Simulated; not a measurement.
# Er2Rh4, a composed functional: a self-consistent calculation at fixed positions

Program: an electronic-structure code (development build), plane waves with its own PAW datasets. The cell is a known structure type with other elements put in, then strained and with its atoms displaced. It was generated, and needn't be a real material.

## Input

Lengths are in Å, energies in eV and positions fractional. Keys for the starting density, mixing and convergence are left out.

```yaml
crystal:
  lattice:
    - [0.168696, 3.606373, 3.827608]
    - [3.815939, 0.115082, 3.881222]
    - [3.948265, 3.792314, -0.017244]
  atoms:
    - { symbol: Er, position: [0.009198, 0.030808, 0.96311] }
    - { symbol: Er, position: [0.262286, 0.242385, 0.288734] }
    - { symbol: Rh, position: [0.608182, 0.643462, 0.666959] }
    - { symbol: Rh, position: [0.139645, 0.62727, 0.637402] }
    - { symbol: Rh, position: [0.662864, 0.580207, 0.092258] }
    - { symbol: Rh, position: [0.689168, 0.098909, 0.564464] }
kpoints:
  mp_grid: { grid: [4, 4, 4], shift: [0.5, 0.0, 0.0] }
magnetization:
  spin_polarized: false
scf:
  occupations: { method: fermi_dirac }
  lower_state_search: standard
hamiltonian:
  pseudopotentials: { kind: paw }
  xc: { exchange: r2scan, correlation: pbesol }
basis:
  ecutwfc: 500
```

## Result

- Free energy: -49910.9382 eV per cell, -8318.4897 eV per atom (its zero depends on the PAW datasets)
- Energy extrapolated to zero smearing: -49910.5237 eV per cell
- Valence electrons: 112
- k-points at the start of the run: 32
- Spin: not polarised

Electrons near each atom are the smooth valence density's integral over a sphere (radii in Å: Er 1.40, Rh 1.40). The spheres may overlap, only waves up to 11 Å⁻¹ are summed, and the values aren't ionic charges.

| Atom | Electrons |
|---|---|
| Er 1 | 20.12 |
| Er 2 | 20.08 |
| Rh 3 | 16.61 |
| Rh 4 | 16.52 |
| Rh 5 | 16.56 |
| Rh 6 | 16.58 |

Long-wave Fourier components of the smooth valence density, as the integral over the cell of the density times exp(-iG·r), in electrons:

| h k l | d, Å | Re | Im |
|---|---|---|---|
| 0 0 1 | 4.479 | -3.89 | 7.04 |
| 1 1 1 | 4.449 | 7.95 | -7.03 |
| 0 1 0 | 4.264 | -0.60 | -1.98 |
| 1 0 0 | 4.184 | 2.21 | 3.58 |
| 1 1 0 | 3.862 | 4.32 | -4.11 |
| 0 1 1 | 3.788 | -18.0 | 1.50 |
| 1 0 1 | 3.632 | 0.90 | 7.90 |
| 1 1 2 | 2.735 | 25.8 | -0.80 |
| 1 2 1 | 2.719 | 26.0 | -2.09 |
| 1 0 -1 | 2.690 | 23.5 | -0.63 |
| 0 1 -1 | 2.672 | 25.0 | 1.69 |
| 2 1 1 | 2.621 | 25.6 | -3.70 |
| 1 -1 0 | 2.522 | 25.2 | 3.23 |
| 1 1 -1 | 2.336 | 18.0 | -34.1 |

This state isn't known to be the ground state. Spin polarisation was switched off, and a magnetic state may lie much lower.
